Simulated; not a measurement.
# O4K2F2S2, PBE: a self-consistent calculation at fixed positions

Program: an electronic-structure code (development build), plane waves with its own PAW datasets. The cell is strained, with displaced atoms. It was generated, and needn't be a real material.

## Input

Lengths are in Å, energies in eV and positions fractional. Keys for the starting density, mixing and convergence are left out.

```yaml
crystal:
  lattice:
    - [7.069341, -0.01111, 0.008241]
    - [-0.009037, 5.685463, -9.0e-06]
    - [-1.435129, 0.002257, 4.501629]
  atoms:
    - { symbol: O, position: [0.684356, 0.032525, 0.342427] }
    - { symbol: O, position: [0.31913, 0.525753, 0.670886] }
    - { symbol: O, position: [0.323142, 0.972624, 0.695846] }
    - { symbol: O, position: [0.695442, 0.45074, 0.323507] }
    - { symbol: K, position: [0.313546, 0.235549, 0.177972] }
    - { symbol: K, position: [0.693387, 0.768451, 0.839401] }
    - { symbol: F, position: [0.886778, 0.244754, 0.737534] }
    - { symbol: F, position: [0.126135, 0.754106, 0.201678] }
    - { symbol: S, position: [0.834569, 0.240064, 0.404049] }
    - { symbol: S, position: [0.177103, 0.749421, 0.599743] }
kpoints:
  mp_grid: { grid: [3, 3, 4], shift: [0.0, 0.0, 0.0] }
magnetization:
  spin_polarized: false
scf:
  occupations: { method: fermi_dirac, width: 0.0233 }
  lower_state_search: "off"
hamiltonian:
  pseudopotentials: { kind: paw }
  xc: pbe
basis:
  ecutwfc: 420
```

## Result

- Free energy: -8767.3098 eV per cell, -876.7310 eV per atom (its zero depends on the PAW datasets)
- Energy extrapolated to zero smearing: -8767.3098 eV per cell
- Valence electrons: 68
- k-points at the start of the run: 19
- Spin: not polarised

Electrons near each atom are the smooth valence density's integral over a sphere (radii in Å: O 0.95, K 1.40, F 0.96, S 1.32). The spheres may overlap, only waves up to 11 Å⁻¹ are summed, and the values aren't ionic charges.

| Atom | Electrons |
|---|---|
| O 1 | 5.82 |
| O 2 | 5.71 |
| O 3 | 5.71 |
| O 4 | 5.84 |
| K 5 | 7.83 |
| K 6 | 7.82 |
| F 7 | 6.89 |
| F 8 | 6.68 |
| S 9 | 8.29 |
| S 10 | 6.67 |

Long-wave Fourier components of the smooth valence density, as its integral over the cell times exp(-iG·r), in electrons:

| h k l | d, Å | Re | Im |
|---|---|---|---|
| 1 0 0 | 6.738 | -0.61 | -0.10 |
| 0 1 0 | 5.685 | 2.31 | -0.95 |
| 0 0 1 | 4.503 | -8.08 | 0.25 |
| 1 0 -1 | 4.411 | -2.78 | -1.92 |
| 1 -1 0 | 4.352 | -7.44 | 0.52 |
| 1 1 0 | 4.339 | 6.21 | 0.39 |
| 0 1 1 | 3.530 | -5.23 | 3.85 |
| 0 1 -1 | 3.530 | 6.43 | 2.88 |
| 1 -1 -1 | 3.489 | 22.6 | -3.19 |
| 1 1 -1 | 3.482 | -20.6 | 0.97 |
| 2 0 0 | 3.369 | -23.2 | 1.30 |
| 1 0 1 | 3.310 | 1.98 | -1.97 |
| 2 0 -1 | 3.202 | 17.9 | -3.39 |
| 2 -1 0 | 2.902 | -18.5 | 0.41 |

This state isn't known to be the ground state.
